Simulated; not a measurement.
# Ag4Y4, LDA: a self-consistent calculation at fixed positions

Program: an electronic-structure code (development build), plane waves with its own PAW datasets. The cell is a slab in vacuum. It was generated, and needn't be a real material.

## Input

Lengths are in Å, energies in eV and positions fractional. Keys for the starting density, mixing and convergence are left out.

```yaml
crystal:
  lattice:
    - [5.277901, 0.0, 0.0]
    - [0.026654, 3.686878, 0.0]
    - [0.0, 0.0, 25.01853996]
  atoms:
    - { symbol: Ag, position: [0.750018, 0.98455, 0.34700557] }
    - { symbol: Ag, position: [0.205926, 0.994256, 0.43859433] }
    - { symbol: Ag, position: [0.774206, 0.019948, 0.5469893] }
    - { symbol: Ag, position: [0.274085, 0.053647, 0.65960721] }
    - { symbol: "Y", position: [0.138523, 0.466355, 0.33974804] }
    - { symbol: "Y", position: [0.799412, 0.432143, 0.44961179] }
    - { symbol: "Y", position: [0.318714, 0.441356, 0.5280268] }
    - { symbol: "Y", position: [0.748785, 0.472268, 0.66025196] }
kpoints:
  mp_grid: { grid: [4, 5, 1], shift: [0.0, 0.5, 0.0] }
magnetization:
  spin_polarized: false
scf:
  occupations: { method: fermi_dirac, width: 0.031 }
  lower_state_search: "off"
hamiltonian:
  pseudopotentials: { kind: paw }
  xc: lda
efield:
  axis: 3
  dipole_correction: true
  amplitude: -0.167
basis:
  ecutwfc: 420
```

## Result

- Free energy: -44812.3615 eV per cell, -5601.5452 eV per atom (its zero depends on the PAW datasets)
- Energy extrapolated to zero smearing: -44812.3488 eV per cell
- Valence electrons: 120
- k-points at the start of the run: 11
- Spin: not polarised

Electrons near each atom are the smooth valence density's integral over a sphere (radii in Å: Ag 1.40, Y 1.40). The spheres may overlap, only waves up to 11 Å⁻¹ are summed, and the values aren't ionic charges.

| Atom | Electrons |
|---|---|
| Ag 1 | 18.11 |
| Ag 2 | 18.23 |
| Ag 3 | 18.09 |
| Ag 4 | 17.97 |
| Y 5 | 8.86 |
| Y 6 | 8.95 |
| Y 7 | 8.84 |
| Y 8 | 8.70 |

Long-wave Fourier components of the smooth valence density, as the integral over the cell of the density times exp(-iG·r), in electrons:

| h k l | d, Å | Re | Im |
|---|---|---|---|
| 0 0 1 | 25.018 | -89.1 | -2.62 |
| 0 0 2 | 12.509 | 23.8 | 5.78 |
| 0 0 3 | 8.339 | 21.8 | -7.81 |
| 0 0 4 | 6.255 | -19.1 | 6.08 |
| 1 0 0 | 5.278 | 8.81 | 2.92 |
| 1 0 1 | 5.164 | 1.35 | -11.6 |
| 1 0 -1 | 5.164 | -15.4 | 6.22 |
| 0 0 5 | 5.004 | -12.1 | -0.24 |
| 1 0 2 | 4.863 | -1.34 | 13.1 |
| 1 0 -2 | 4.863 | 7.34 | -9.32 |
| 1 0 3 | 4.460 | -11.9 | -7.07 |
| 1 0 -3 | 4.460 | 13.0 | 5.99 |
| 0 0 6 | 4.170 | 29.7 | -6.65 |
| 1 0 4 | 4.034 | 27.6 | 0.26 |

This state isn't known to be the ground state.
